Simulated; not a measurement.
# Li4Au2Sb2Se8, a composed functional: a self-consistent calculation at fixed positions

Program: an electronic-structure code (development build), plane waves with its own PAW datasets. The cell is a known structure type with other elements put in, then strained and with its atoms displaced. It was generated, and needn't be a real material.

## Input

Lengths are in Å, energies in eV and positions fractional. Keys for the starting density, mixing and convergence are left out.

```yaml
crystal:
  lattice:
    - [6.763372, 0.013995, 0.022062]
    - [0.014652, 7.066905, -0.011705]
    - [0.018404, -0.014085, 8.533369]
  atoms:
    - { symbol: Li, position: [0.042728, 0.838401, 0.887461] }
    - { symbol: Li, position: [0.561522, 0.155578, 0.391181] }
    - { symbol: Li, position: [0.536574, 0.691197, 0.112867] }
    - { symbol: Li, position: [0.040516, 0.310292, 0.619006] }
    - { symbol: Au, position: [0.523235, 0.675257, 0.643417] }
    - { symbol: Au, position: [0.033922, 0.320675, 0.150208] }
    - { symbol: Sb, position: [0.023058, 0.820995, 0.388531] }
    - { symbol: Sb, position: [0.521008, 0.17103, 0.884375] }
    - { symbol: Se, position: [0.645455, 0.347856, 0.657531] }
    - { symbol: Se, position: [0.138128, 0.663871, 0.155431] }
    - { symbol: Se, position: [0.652571, 0.857368, 0.881907] }
    - { symbol: Se, position: [0.134199, 0.158381, 0.379495] }
    - { symbol: Se, position: [0.663391, 0.810627, 0.392062] }
    - { symbol: Se, position: [0.166422, 0.19902, 0.892412] }
    - { symbol: Se, position: [0.154921, 0.681782, 0.632216] }
    - { symbol: Se, position: [0.647833, 0.32829, 0.128838] }
kpoints:
  mp_grid: { grid: [3, 3, 2], shift: [0.5, 0.0, 0.5] }
magnetization:
  spin_polarized: false
scf:
  occupations: { method: fermi_dirac }
  lower_state_search: "off"
hamiltonian:
  pseudopotentials: { kind: paw }
  xc: { exchange: b88, correlation: lda }
total_charge: 1
basis:
  ecutwfc: 420
```

## Result

- Free energy: -84686.2427 eV per cell, -5292.8902 eV per atom (its zero depends on the PAW datasets)
- Energy extrapolated to zero smearing: -84686.1134 eV per cell
- Valence electrons: 207
- k-points at the start of the run: 9
- Spin: not polarised

Electrons near each atom are the smooth valence density's integral over a sphere (radii in Å: Li 1.40, Au 1.40, Sb 1.40, Se 1.40). The spheres may overlap, only waves up to 11 Å⁻¹ are summed, and the values aren't ionic charges.

| Atom | Electrons |
|---|---|
| Li 1 | 2.59 |
| Li 2 | 2.56 |
| Li 3 | 2.64 |
| Li 4 | 2.68 |
| Au 5 | 17.95 |
| Au 6 | 17.96 |
| Sb 7 | 13.30 |
| Sb 8 | 13.31 |
| Se 9 | 15.15 |
| Se 10 | 15.15 |
| Se 11 | 15.19 |
| Se 12 | 15.20 |
| Se 13 | 15.15 |
| Se 14 | 15.16 |
| Se 15 | 15.13 |
| Se 16 | 15.05 |

Long-wave Fourier components of the smooth valence density, as its integral over the cell times exp(-iG·r), in electrons:

| h k l | d, Å | Re | Im |
|---|---|---|---|
| 0 0 1 | 8.533 | -0.23 | 0.06 |
| 0 1 0 | 7.067 | -4.12 | -0.01 |
| 1 0 0 | 6.763 | 0.91 | -0.09 |
| 0 1 -1 | 5.452 | 7.06 | -35.8 |
| 0 1 1 | 5.434 | -5.54 | -35.5 |
| 1 0 1 | 5.314 | -8.32 | -41.0 |
| 1 0 -1 | 5.286 | 4.30 | 40.1 |
| 1 1 0 | 4.896 | -3.24 | -4.29 |
| 1 -1 0 | 4.876 | 4.06 | 6.89 |
| 0 0 2 | 4.267 | -8.02 | -5.41 |
| 1 1 1 | 4.250 | -18.0 | 9.72 |
| 1 -1 1 | 4.245 | -13.5 | 4.27 |
| 1 1 -1 | 4.244 | -16.7 | 1.86 |
| 1 -1 -1 | 4.222 | -15.7 | -0.06 |

This state isn't known to be the ground state.
